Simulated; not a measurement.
# GeLi, a composed functional with spin-orbit coupling: a self-consistent calculation at fixed positions

Program: an electronic-structure code (development build), plane waves with its own PAW datasets. The cell is a crystal's, with a point defect. It was generated, and needn't be a real material.

## Input

Lengths are in Å, energies in eV and positions fractional. Keys for the starting density, mixing and convergence are left out.

```yaml
crystal:
  lattice:
    - [0.003935, 3.092738, 2.947675]
    - [3.033294, 0.006749, 2.94486]
    - [3.076315, 3.132944, -0.036271]
  atoms:
    - { symbol: Ge, position: [0.488831, 0.493971, 0.49909] }
    - { symbol: Li, position: [0.757025, 0.762712, 0.731443] }
kpoints:
  mp_grid: { grid: [3, 3, 3], shift: [0, 0, 0] }
magnetization:
  noncollinear: true
  spin_orbit: true
scf:
  occupations: { method: fermi_dirac }
hamiltonian:
  pseudopotentials: { kind: paw_fr }
  xc:
    exchange: pbe
    correlation: pbe
    exx: [{ coeff: 0.211, omega: 1.049 }, { coeff: 0.101 }]
basis:
  ecutwfc: 420
```

## Result

The hybrid ran on the mesh above. Its free energy and density were then corrected to a 5×5×5 mesh, by adding the change that a PBE run showed between the two meshes.

- Free energy: -4498.1013 eV per cell, -2249.0506 eV per atom (its zero depends on the PAW datasets)
- Valence electrons: 17
- k-points at the start of the run: 14
- Spin: spinor wavefunctions, with every site's spin moment under 0.01 μB

Electrons near each atom are the smooth valence density's integral over a sphere (radii in Å: Ge 1.40, Li 1.40). The spheres may overlap, only waves up to 11 Å⁻¹ are summed, and the values aren't ionic charges.

| Atom | Electrons |
|---|---|
| Ge 1 | 12.48 |
| Li 2 | 2.69 |

Long-wave Fourier components of the smooth valence density, as its integral over the cell times exp(-iG·r), in electrons:

| h k l | d, Å | Re | Im |
|---|---|---|---|
| 0 0 1 | 3.557 | -10.7 | 1.88 |
| 1 1 1 | 3.499 | -10.3 | -3.11 |
| 1 0 0 | 3.496 | -10.2 | 1.20 |
| 0 1 0 | 3.491 | -10.1 | 1.52 |
| 1 0 1 | 3.109 | 7.89 | 0.60 |
| 0 1 1 | 3.052 | 7.80 | 0.35 |
| 1 1 0 | 2.964 | 7.66 | 1.26 |
| 1 1 2 | 2.195 | 9.36 | 1.11 |
| 1 -1 0 | 2.162 | 9.26 | 0.30 |
| 0 1 -1 | 2.157 | 9.27 | -0.05 |
| 1 0 -1 | 2.140 | 9.22 | 0.25 |
| 2 1 1 | 2.134 | 9.10 | 1.33 |
| 1 2 1 | 2.113 | 9.07 | 1.02 |
| 1 0 2 | 1.879 | -6.66 | -1.97 |

This state isn't known to be the ground state.
